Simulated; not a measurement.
# Si2Pd4Mg2Se8, r2SCAN: a self-consistent calculation at fixed positions

Program: an electronic-structure code (development build), plane waves with its own PAW datasets. The cell is a known structure type with other elements put in, then strained and with its atoms displaced. It was generated, and needn't be a real material.

## Input

Lengths are in Å, energies in eV and positions fractional. Keys for the starting density, mixing and convergence are left out.

```yaml
crystal:
  lattice:
    - [7.999087, 0.052206, -0.060343]
    - [0.044618, 7.02946, -0.032437]
    - [-0.049371, -0.031053, 6.441405]
  atoms:
    - { symbol: Si, position: [0.008091, 0.305713, 0.006947] }
    - { symbol: Si, position: [0.48107, 0.677274, 0.495291] }
    - { symbol: Pd, position: [0.241325, 0.164928, 0.50539] }
    - { symbol: Pd, position: [0.25515, 0.830203, 0.970146] }
    - { symbol: Pd, position: [0.760035, 0.193184, 0.485521] }
    - { symbol: Pd, position: [0.783763, 0.824858, 0.006208] }
    - { symbol: Mg, position: [0.014859, 0.646068, 0.515394] }
    - { symbol: Mg, position: [0.501912, 0.354229, 0.013701] }
    - { symbol: Se, position: [0.220101, 0.16478, 0.132503] }
    - { symbol: Se, position: [0.282082, 0.827467, 0.613224] }
    - { symbol: Se, position: [0.763107, 0.145822, 0.092097] }
    - { symbol: Se, position: [0.729448, 0.846739, 0.603967] }
    - { symbol: Se, position: [0.006104, 0.295145, 0.649547] }
    - { symbol: Se, position: [0.519708, 0.673437, 0.166176] }
    - { symbol: Se, position: [0.021938, 0.624937, 0.104432] }
    - { symbol: Se, position: [0.502952, 0.361011, 0.641758] }
kpoints:
  mp_grid: { grid: [3, 3, 3], shift: [0.0, 0.5, 0.0] }
magnetization:
  spin_polarized: false
scf:
  occupations: { method: fermi_dirac }
  lower_state_search: "off"
hamiltonian:
  pseudopotentials: { kind: paw }
  xc: r2scan
basis:
  ecutwfc: 500
```

## Result

- Free energy: -76904.5807 eV per cell, -4806.5363 eV per atom (its zero depends on the PAW datasets)
- Energy extrapolated to zero smearing: -76904.3946 eV per cell
- Valence electrons: 228
- k-points at the start of the run: 14
- Spin: not polarised

Electrons near each atom are the smooth valence density's integral over a sphere (radii in Å: Si 1.40, Pd 1.40, Mg 1.40, Se 1.40). The spheres may overlap, only waves up to 11 Å⁻¹ are summed, and the values aren't ionic charges.

| Atom | Electrons |
|---|---|
| Si 1 | 3.79 |
| Si 2 | 3.97 |
| Pd 3 | 17.46 |
| Pd 4 | 17.36 |
| Pd 5 | 17.36 |
| Pd 6 | 17.38 |
| Mg 7 | 8.87 |
| Mg 8 | 9.08 |
| Se 9 | 15.40 |
| Se 10 | 15.58 |
| Se 11 | 15.31 |
| Se 12 | 15.08 |
| Se 13 | 15.46 |
| Se 14 | 15.30 |
| Se 15 | 15.23 |
| Se 16 | 15.14 |

Long-wave Fourier components of the smooth valence density, as its integral over the cell times exp(-iG·r), in electrons:

| h k l | d, Å | Re | Im |
|---|---|---|---|
| 1 0 0 | 7.998 | 4.00 | -1.76 |
| 0 1 0 | 7.029 | 17.1 | -1.80 |
| 0 0 1 | 6.441 | 0.32 | 2.60 |
| 1 1 0 | 5.313 | 5.29 | -1.58 |
| 1 -1 0 | 5.247 | 2.13 | 3.59 |
| 1 0 -1 | 5.054 | -4.28 | 2.59 |
| 1 0 1 | 4.980 | 3.54 | 1.89 |
| 0 1 -1 | 4.771 | -2.90 | 27.4 |
| 0 1 1 | 4.727 | 0.58 | 30.4 |
| 1 1 -1 | 4.133 | 4.49 | 4.59 |
| 1 -1 -1 | 4.074 | 1.83 | 0.38 |
| 1 1 1 | 4.065 | 3.38 | 14.7 |
| 1 -1 1 | 4.062 | 7.76 | -8.67 |
| 2 0 0 | 3.999 | -33.8 | -3.38 |

This state isn't known to be the ground state.
